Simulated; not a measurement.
# YOs2B2, r2SCAN: a self-consistent calculation at fixed positions

Program: an electronic-structure code (development build), plane waves with its own PAW datasets. The cell is a known structure type with other elements put in, at an estimated volume. It was generated, and needn't be a real material.

## Input

Lengths are in Å, energies in eV and positions fractional. Keys for the starting density, mixing and convergence are left out.

```yaml
crystal:
  lattice:
    - [0.0, 3.836918, 0.0]
    - [3.836918, 0.0, 0.0]
    - [1.918459, 1.918459, -4.495672]
  atoms:
    - { symbol: "Y", position: [0.0, 0.0, 0.0] }
    - { symbol: Os, position: [0.75, 0.25, 0.5] }
    - { symbol: Os, position: [0.25, 0.75, 0.5] }
    - { symbol: B, position: [0.375, 0.375, 0.25] }
    - { symbol: B, position: [0.625, 0.625, 0.75] }
kpoints:
  mp_grid: { grid: [5, 5, 4], shift: [0.5, 0.5, 0.5] }
magnetization:
  spin_polarized: false
scf:
  occupations: { method: fermi_dirac }
  lower_state_search: "off"
hamiltonian:
  pseudopotentials: { kind: paw }
  xc: r2scan
basis:
  ecutwfc: 500
```

## Result

- Free energy: -26969.9241 eV per cell, -5393.9848 eV per atom (its zero depends on the PAW datasets)
- Energy extrapolated to zero smearing: -26969.8771 eV per cell
- Valence electrons: 49
- k-points at the start of the run: 30
- Spin: not polarised

Electrons near each atom are the smooth valence density's integral over a sphere (radii in Å: Y 1.40, Os 1.40, B 1.15). The spheres may overlap, only waves up to 11 Å⁻¹ are summed, and the values aren't ionic charges.

| Atom | Electrons |
|---|---|
| Y 1 | 9.06 |
| Os 2 | 15.33 |
| Os 3 | 15.33 |
| B 4 | 3.01 |
| B 5 | 3.01 |

Long-wave Fourier components of the smooth valence density, as its integral over the cell times exp(-iG·r), in electrons:

| h k l | d, Å | Re | Im |
|---|---|---|---|
| 0 0 1 | 4.496 | -17.1 | 0.00 |
| 0 1 0 | 3.529 | 3.82 | 0.00 |
| 0 1 1 | 3.529 | 3.82 | 0.00 |
| 1 0 0 | 3.529 | 3.82 | 0.00 |
| 1 0 1 | 3.529 | 3.82 | 0.00 |
| 1 1 1 | 2.713 | -9.32 | 0.00 |
| 1 -1 0 | 2.713 | -9.31 | 0.00 |
| 0 1 2 | 2.362 | 5.00 | 0.00 |
| 0 1 -1 | 2.362 | 5.00 | 0.00 |
| 1 0 2 | 2.362 | 5.00 | 0.00 |
| 1 0 -1 | 2.362 | 5.00 | 0.00 |
| 1 1 0 | 2.323 | 16.8 | 0.00 |
| 1 1 2 | 2.323 | 16.8 | 0.00 |
| 1 -1 1 | 2.323 | 16.8 | 0.00 |

This state isn't known to be the ground state.
